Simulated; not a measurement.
# FeS5Rb2, PBE: a self-consistent calculation at fixed positions

Program: an electronic-structure code (development build), plane waves with its own PAW datasets. The system is an isolated atom, molecule or cluster in a periodic box.

## Input

Lengths are in Å, energies in eV and positions fractional. Keys for the starting density, mixing and convergence are left out.

```yaml
crystal:
  lattice:
    - [19.087435, 0.0, 0.0]
    - [0.0, 19.087435, 0.0]
    - [0.0, 0.0, 19.087435]
  atoms:
    - { symbol: Fe, position: [0.5, 0.5, 0.5], spin: 4 }
    - { symbol: S, position: [0.446964972, 0.5, 0.624023683] }
    - { symbol: Rb, position: [0.345038594, 0.611165474, 0.603613991] }
    - { symbol: S, position: [0.403128728, 0.611165474, 0.46952341] }
    - { symbol: S, position: [0.446964972, 0.722330948, 0.624023683] }
    - { symbol: Rb, position: [0.345038594, 0.388834526, 0.603613991] }
    - { symbol: S, position: [0.403128728, 0.388834526, 0.46952341] }
    - { symbol: S, position: [0.446964972, 0.277669052, 0.624023683] }
kpoints:
  mp_grid: { grid: [1, 1, 1], shift: [0.0, 0.0, 0.0] }
magnetization:
  spin_polarized: true
scf:
  occupations: { method: gaussian, width: 0.0973 }
hamiltonian:
  pseudopotentials: { kind: paw }
  xc: pbe
basis:
  ecutwfc: 420
```

## Result

- Free energy: -15516.7812 eV per cell, -1939.5977 eV per atom (its zero depends on the PAW datasets)
- Energy extrapolated to zero smearing: -15516.7573 eV per cell
- Valence electrons: 64
- k-points at the start of the run: 1 (the crystal's symmetry wasn't imposed)
- Spin: collinear
- Total spin moment of the cell: about 10.0 μB

Electrons near each atom are the smooth valence density's integral over a sphere (radii in Å: Fe 1.40, S 1.32, Rb 1.40). The spheres may overlap, only waves up to 11 Å⁻¹ are summed, and the values aren't ionic charges. The spin moments are the program's own, from other spheres that don't overlap.

| Atom | Electrons | Spin moment, μB |
|---|---|---|
| Fe 1 | 14.63 | 3.50 |
| S 2 | 5.09 | 0.54 |
| Rb 3 | 7.54 | 0.02 |
| S 4 | 4.94 | 0.85 |
| S 5 | 4.85 | 1.22 |
| Rb 6 | 7.54 | 0.02 |
| S 7 | 4.94 | 0.85 |
| S 8 | 4.85 | 1.22 |

Long-wave Fourier components of the smooth valence density, as its integral over the cell times exp(-iG·r), in electrons:

| h k l | d, Å | Re | Im |
|---|---|---|---|
| 0 0 1 | 19.087 | -53.9 | 20.7 |
| 0 1 0 | 19.087 | -46.0 | 0.00 |
| 1 0 0 | 19.087 | -52.4 | -26.9 |
| 0 1 1 | 13.497 | 40.1 | -11.6 |
| 0 1 -1 | 13.497 | 40.1 | 11.6 |
| 1 0 1 | 13.497 | 55.4 | 6.05 |
| 1 0 -1 | 13.497 | 33.5 | 37.4 |
| 1 1 0 | 13.497 | 37.6 | 18.4 |
| 1 -1 0 | 13.497 | 37.6 | 18.4 |
| 1 1 1 | 11.020 | -40.2 | -6.98 |
| 1 1 -1 | 11.020 | -26.3 | -23.2 |
| 1 -1 1 | 11.020 | -40.2 | -6.98 |
| 1 -1 -1 | 11.020 | -26.3 | -23.2 |
| 0 0 2 | 9.544 | 30.1 | -28.1 |

This state isn't known to be the ground state.
